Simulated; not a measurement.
# S2Ag2Cu2, a composed functional: a self-consistent calculation at fixed positions

Program: an electronic-structure code (development build), plane waves with its own PAW datasets. The cell is strained, with displaced atoms. It was generated, and needn't be a real material.

## Input

Lengths are in Å, energies in eV and positions fractional. Keys for the starting density, mixing and convergence are left out.

```yaml
crystal:
  lattice:
    - [1.994953, 3.273928, -0.001293]
    - [1.984489, -3.267549, -0.001065]
    - [0.00464, 0.000273, -7.857621]
  atoms:
    - { symbol: S, position: [0.800729, 0.204689, 0.745026] }
    - { symbol: S, position: [0.206733, 0.784657, 0.249371] }
    - { symbol: Ag, position: [0.008058, 0.004643, 0.997434] }
    - { symbol: Ag, position: [0.008349, 0.012911, 0.493689] }
    - { symbol: Cu, position: [0.477616, 0.558837, 0.744593] }
    - { symbol: Cu, position: [0.511395, 0.421545, 0.254274] }
kpoints:
  mp_grid: { grid: [5, 5, 3], shift: [0.0, 0.0, 0.5] }
magnetization:
  spin_polarized: false
scf:
  occupations: { method: fermi_dirac }
  lower_state_search: "off"
hamiltonian:
  pseudopotentials: { kind: paw }
  xc: { exchange: r2scan, correlation: pbe }
basis:
  ecutwfc: 500
```

## Result

- Free energy: -30281.0805 eV per cell, -5046.8467 eV per atom (its zero depends on the PAW datasets)
- Energy extrapolated to zero smearing: -30281.0789 eV per cell
- Valence electrons: 88
- k-points at the start of the run: 38
- Spin: not polarised

Electrons near each atom are the smooth valence density's integral over a sphere (radii in Å: S 1.32, Ag 1.40, Cu 1.40). The spheres may overlap, only waves up to 11 Å⁻¹ are summed, and the values aren't ionic charges.

| Atom | Electrons |
|---|---|
| S 1 | 5.69 |
| S 2 | 5.71 |
| Ag 3 | 18.10 |
| Ag 4 | 18.16 |
| Cu 5 | 18.87 |
| Cu 6 | 18.91 |

Long-wave Fourier components of the smooth valence density, as the integral over the cell of the density times exp(-iG·r), in electrons:

| h k l | d, Å | Re | Im |
|---|---|---|---|
| 0 0 1 | 7.858 | -1.24 | -0.42 |
| 0 0 2 | 3.929 | -10.1 | 1.16 |
| 1 0 0 | 3.405 | -1.27 | -2.53 |
| 0 1 0 | 3.395 | 1.11 | -3.18 |
| 1 -1 0 | 3.271 | 47.6 | -0.32 |
| 1 0 1 | 3.125 | -1.38 | -0.09 |
| 1 0 -1 | 3.123 | 3.15 | 0.04 |
| 0 1 1 | 3.118 | -6.17 | -0.11 |
| 0 1 -1 | 3.115 | 7.87 | 1.66 |
| 1 -1 1 | 3.020 | -18.4 | -0.46 |
| 1 -1 -1 | 3.019 | 17.0 | -0.98 |
| 0 0 3 | 2.619 | 2.73 | -0.77 |
| 1 0 2 | 2.574 | 48.0 | 1.19 |
| 1 0 -2 | 2.572 | 48.0 | -1.58 |

This state isn't known to be the ground state.
